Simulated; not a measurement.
# Lu4Se8Mg2, a composed functional: a self-consistent calculation at fixed positions

Program: an electronic-structure code (development build), plane waves with its own PAW datasets. The cell is a known structure type with other elements put in, at an estimated volume. It was generated, and needn't be a real material.

## Input

Lengths are in Å, energies in eV and positions fractional. Keys for the starting density, mixing and convergence are left out.

```yaml
crystal:
  lattice:
    - [0.0, 5.646824, 5.646824]
    - [5.646824, 0.0, 5.646824]
    - [5.646824, 5.646824, 0.0]
  atoms:
    - { symbol: Lu, position: [0.625, 0.625, 0.625] }
    - { symbol: Lu, position: [0.125, 0.625, 0.625] }
    - { symbol: Lu, position: [0.625, 0.625, 0.125] }
    - { symbol: Lu, position: [0.625, 0.125, 0.625] }
    - { symbol: Se, position: [0.374, 0.374, 0.374] }
    - { symbol: Se, position: [0.372, 0.876, 0.876] }
    - { symbol: Se, position: [0.374, 0.374, 0.878] }
    - { symbol: Se, position: [0.876, 0.372, 0.876] }
    - { symbol: Se, position: [0.878, 0.374, 0.374] }
    - { symbol: Se, position: [0.876, 0.876, 0.876] }
    - { symbol: Se, position: [0.374, 0.878, 0.374] }
    - { symbol: Se, position: [0.876, 0.876, 0.372] }
    - { symbol: Mg, position: [0.0, 0.0, 0.0] }
    - { symbol: Mg, position: [0.25, 0.25, 0.25] }
kpoints:
  mp_grid: { grid: [3, 3, 3], shift: [0.0, 0.0, 0.0] }
magnetization:
  spin_polarized: false
scf:
  occupations: { method: cold, width: 0.0367 }
  lower_state_search: "off"
hamiltonian:
  pseudopotentials: { kind: paw }
  xc: { exchange: { pbe: 0.85, slater: 0.15 }, correlation: lda }
basis:
  ecutwfc: 420
```

## Result

- Free energy: -106863.2210 eV per cell, -7633.0872 eV per atom (its zero depends on the PAW datasets)
- Energy extrapolated to zero smearing: -106863.2210 eV per cell
- Valence electrons: 248
- k-points at the start of the run: 4
- Spin: not polarised

Electrons near each atom are the smooth valence density's integral over a sphere (radii in Å: Lu 1.40, Se 1.40, Mg 1.40). The spheres may overlap, only waves up to 11 Å⁻¹ are summed, and the values aren't ionic charges.

| Atom | Electrons |
|---|---|
| Lu 1 | 22.79 |
| Lu 2 | 22.79 |
| Lu 3 | 22.79 |
| Lu 4 | 22.79 |
| Se 5 | 15.20 |
| Se 6 | 15.20 |
| Se 7 | 15.20 |
| Se 8 | 15.20 |
| Se 9 | 15.20 |
| Se 10 | 15.20 |
| Se 11 | 15.20 |
| Se 12 | 15.20 |
| Mg 13 | 9.25 |
| Mg 14 | 9.25 |

Long-wave Fourier components of the smooth valence density, as its integral over the cell times exp(-iG·r), in electrons:

| h k l | d, Å | Re | Im |
|---|---|---|---|
| 0 0 1 | 6.520 | -22.1 | 22.1 |
| 0 1 0 | 6.520 | -22.1 | 22.1 |
| 1 0 0 | 6.520 | -22.1 | 22.1 |
| 1 1 1 | 6.520 | -22.1 | -22.1 |
| 0 1 -1 | 3.993 | 15.6 | 0.00 |
| 1 0 -1 | 3.993 | 15.6 | 0.00 |
| 1 1 2 | 3.993 | 15.6 | 0.00 |
| 1 -1 0 | 3.993 | 15.6 | 0.00 |
| 1 2 1 | 3.993 | 15.6 | 0.00 |
| 2 1 1 | 3.993 | 15.6 | 0.00 |
| 0 1 2 | 3.405 | 33.6 | 33.6 |
| 0 2 1 | 3.405 | 33.6 | 33.6 |
| 1 0 2 | 3.405 | 33.6 | 33.6 |
| 1 1 -1 | 3.405 | 33.6 | -33.6 |

This state isn't known to be the ground state.
